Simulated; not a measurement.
# LaAs, r2SCAN: a self-consistent calculation at fixed positions

Program: an electronic-structure code (development build), plane waves with its own PAW datasets. The cell is a known structure type with other elements put in, at an estimated volume, with no exact symmetry. It was generated, and needn't be a real material.

## Input

Lengths are in Å, energies in eV and positions fractional. Keys for the starting density, mixing and convergence are left out.

```yaml
crystal:
  lattice:
    - [0.14570399, 3.04916388, 3.07467281]
    - [3.11325479, 0.10006265, 3.12031415]
    - [3.09251803, 3.07406747, 0.1207994]
  atoms:
    - { symbol: La, position: [0.484684, 0.573315, 0.438829] }
    - { symbol: As, position: [0.938598, 0.006588, 0.078388] }
kpoints:
  mp_grid: { grid: [5, 5, 5], shift: [0.0, 0.0, 0.0] }
magnetization:
  spin_polarized: false
scf:
  occupations: { method: fermi_dirac }
  lower_state_search: "off"
hamiltonian:
  pseudopotentials: { kind: paw }
  xc: r2scan
basis:
  ecutwfc: 500
```

## Result

- Free energy: -11132.3420 eV per cell, -5566.1710 eV per atom (its zero depends on the PAW datasets)
- Energy extrapolated to zero smearing: -11132.3419 eV per cell
- Valence electrons: 26
- k-points at the start of the run: 63
- Spin: not polarised

Electrons near each atom are the smooth valence density's integral over a sphere (radii in Å: La 1.40, As 1.40). The spheres may overlap, only waves up to 11 Å⁻¹ are summed, and the values aren't ionic charges.

| Atom | Electrons |
|---|---|
| La 1 | 8.27 |
| As 2 | 14.37 |

Long-wave Fourier components of the smooth valence density, as its integral over the cell times exp(-iG·r), in electrons:

| h k l | d, Å | Re | Im |
|---|---|---|---|
| 1 1 1 | 3.635 | 6.02 | -1.80 |
| 0 1 0 | 3.478 | 6.66 | 1.77 |
| 0 0 1 | 3.448 | 5.19 | -7.15 |
| 1 0 0 | 3.410 | 5.35 | 3.68 |
| 1 1 0 | 3.033 | 13.4 | 2.06 |
| 0 1 1 | 3.025 | 12.8 | -5.55 |
| 1 0 1 | 3.009 | 13.7 | 0.72 |
| 1 2 1 | 2.202 | 9.44 | -2.31 |
| 1 1 2 | 2.178 | 7.95 | -3.87 |
| 2 1 1 | 2.161 | 9.26 | 2.01 |
| 0 1 -1 | 2.112 | 7.89 | 1.98 |
| 1 -1 0 | 2.091 | 8.16 | 3.94 |
| 1 0 -1 | 2.086 | 6.32 | 5.23 |
| 1 2 2 | 1.877 | 4.00 | -4.10 |

This state isn't known to be the ground state.
